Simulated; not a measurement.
# Pr2Zn2, PBE +U: a self-consistent calculation at fixed positions

Program: an electronic-structure code (development build), plane waves with its own PAW datasets. The cell is strained, with displaced atoms. It was generated, and needn't be a real material.

## Input

Lengths are in Å, energies in eV and positions fractional. Keys for the starting density, mixing and convergence are left out.

```yaml
crystal:
  lattice:
    - [3.768677, -0.081648, -3.743538]
    - [-0.043342, 3.74233, 0.038306]
    - [3.86383, -0.005036, 3.838692]
  atoms:
    - { symbol: Pr, position: [0.087648, 0.905645, 0.954819], spin: 2.0 }
    - { symbol: Pr, position: [0.545611, 0.963175, 0.499766], spin: 2.0 }
    - { symbol: Zn, position: [0.018857, 0.500008, 0.499887], spin: 0.0 }
    - { symbol: Zn, position: [0.478088, 0.536999, 0.97272], spin: 0.0 }
kpoints:
  mp_grid: { grid: [4, 5, 4], shift: [0.0, 0.0, 0.5] }
magnetization:
  spin_polarized: true
scf:
  occupations: { method: fermi_dirac }
hamiltonian:
  pseudopotentials: { kind: paw }
  xc: pbe
  hubbard:
    projectors: all-electron-ortho-atomic
    sites: [{ species: Pr, l: f, u: 6.35, j: 0.78 }]
basis:
  ecutwfc: 420
```

## Result

- Free energy: -20506.8136 eV per cell, -5126.7034 eV per atom (its zero depends on the PAW datasets)
- Energy extrapolated to zero smearing: -20506.7572 eV per cell
- Valence electrons: 50
- k-points at the start of the run: 40
- Spin: collinear
- Total spin moment of the cell: about 4.8 μB

Electrons near each atom are the smooth valence density's integral over a sphere (radii in Å: Pr 1.40, Zn 1.40). The spheres may overlap, only waves up to 11 Å⁻¹ are summed, and the values aren't ionic charges. The spin moments are the program's own, from other spheres that don't overlap.

| Atom | Electrons | Spin moment, μB |
|---|---|---|
| Pr 1 | 10.48 | 2.01 |
| Pr 2 | 10.37 | 2.13 |
| Zn 3 | 11.17 | 0.02 |
| Zn 4 | 11.32 | 0.01 |

Long-wave Fourier components of the smooth valence density, as its integral over the cell times exp(-iG·r), in electrons:

| h k l | d, Å | Re | Im |
|---|---|---|---|
| 0 0 1 | 5.446 | -0.52 | 4.54 |
| 1 0 0 | 5.310 | -1.00 | -5.04 |
| 1 0 1 | 3.815 | -4.28 | -5.86 |
| 1 0 -1 | 3.790 | -6.96 | -6.13 |
| 0 1 0 | 3.741 | -5.55 | 7.94 |
| 1 -1 0 | 3.103 | -3.18 | 1.77 |
| 0 1 -1 | 3.086 | 0.61 | 3.83 |
| 0 1 1 | 3.081 | -1.89 | 3.60 |
| 1 1 0 | 3.015 | 0.04 | 0.76 |
| 0 0 2 | 2.723 | 24.2 | 5.24 |
| 1 -1 1 | 2.703 | 21.8 | -2.68 |
| 1 -1 -1 | 2.690 | 20.3 | -6.22 |
| 2 0 0 | 2.655 | 21.0 | -6.20 |
| 1 1 1 | 2.640 | 24.3 | 0.89 |

This state isn't known to be the ground state. An open f shell has many self-consistent states, and a run often ends in a higher one.
